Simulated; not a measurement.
# Mo4Li4S8, r2SCAN: a self-consistent calculation at fixed positions

Program: an electronic-structure code (development build), plane waves with its own PAW datasets. The cell is strained, with displaced atoms. It was generated, and needn't be a real material.

## Input

Lengths are in Å, energies in eV and positions fractional. Keys for the starting density, mixing and convergence are left out.

```yaml
crystal:
  lattice:
    - [3.789968, 5.583081, 0.028638]
    - [-3.354244, 5.674045, -0.095581]
    - [0.212413, 0.194773, 6.46782]
  atoms:
    - { symbol: Mo, position: [0.497091, 0.234213, 0.523484] }
    - { symbol: Mo, position: [0.497369, 0.767634, 0.486685] }
    - { symbol: Li, position: [0.03769, 0.722746, 0.01632] }
    - { symbol: Li, position: [0.967094, 0.279012, 0.989682] }
    - { symbol: Mo, position: [0.925843, 0.793798, 0.487677] }
    - { symbol: Mo, position: [0.078026, 0.195292, 0.502074] }
    - { symbol: S, position: [0.10126, 0.438699, 0.753202] }
    - { symbol: S, position: [0.896514, 0.564637, 0.242043] }
    - { symbol: S, position: [0.669897, 0.896392, 0.780711] }
    - { symbol: S, position: [0.334444, 0.104322, 0.211706] }
    - { symbol: S, position: [0.134171, 0.883242, 0.77212] }
    - { symbol: S, position: [0.867431, 0.11886, 0.22207] }
    - { symbol: S, position: [0.699207, 0.381506, 0.741379] }
    - { symbol: S, position: [0.315455, 0.613641, 0.262255] }
    - { symbol: Li, position: [0.540503, 0.190681, 0.007089] }
    - { symbol: Li, position: [0.457234, 0.807906, 0.994454] }
kpoints:
  mp_grid: { grid: [3, 3, 3], shift: [0.0, 0.5, 0.0] }
magnetization:
  spin_polarized: false
scf:
  occupations: { method: fermi_dirac }
  lower_state_search: "off"
hamiltonian:
  pseudopotentials: { kind: paw }
  xc: r2scan
basis:
  ecutwfc: 500
```

## Result

- Free energy: -27948.2714 eV per cell, -1746.7670 eV per atom (its zero depends on the PAW datasets)
- Energy extrapolated to zero smearing: -27948.2359 eV per cell
- Valence electrons: 116
- k-points at the start of the run: 14
- Spin: not polarised

Electrons near each atom are the smooth valence density's integral over a sphere (radii in Å: Mo 1.40, Li 1.40, S 1.32). The spheres may overlap, only waves up to 11 Å⁻¹ are summed, and the values aren't ionic charges.

| Atom | Electrons |
|---|---|
| Mo 1 | 12.30 |
| Mo 2 | 12.33 |
| Li 3 | 3.41 |
| Li 4 | 3.49 |
| Mo 5 | 12.60 |
| Mo 6 | 12.57 |
| S 7 | 5.47 |
| S 8 | 5.52 |
| S 9 | 5.51 |
| S 10 | 5.51 |
| S 11 | 5.39 |
| S 12 | 5.40 |
| S 13 | 5.38 |
| S 14 | 5.40 |
| Li 15 | 3.17 |
| Li 16 | 3.12 |

Long-wave Fourier components of the smooth valence density, as the integral over the cell of the density times exp(-iG·r), in electrons:

| h k l | d, Å | Re | Im |
|---|---|---|---|
| 0 0 1 | 6.464 | -34.3 | -0.05 |
| 1 0 0 | 6.095 | 3.47 | -0.53 |
| 0 1 0 | 5.961 | 9.30 | 0.15 |
| 1 1 0 | 5.629 | -6.68 | -0.33 |
| 1 0 1 | 4.562 | -0.58 | -0.26 |
| 0 1 -1 | 4.445 | -7.05 | -0.52 |
| 0 1 1 | 4.322 | -3.38 | -0.47 |
| 1 0 -1 | 4.317 | 5.85 | 1.47 |
| 1 1 1 | 4.297 | 2.85 | 0.02 |
| 1 1 -1 | 4.195 | 5.62 | 0.13 |
| 1 -1 0 | 3.567 | 1.81 | -0.56 |
| 2 1 0 | 3.356 | -6.76 | -0.24 |
| 1 2 0 | 3.288 | -1.59 | -0.67 |
| 0 0 2 | 3.232 | 17.0 | -0.69 |

This state isn't known to be the ground state.
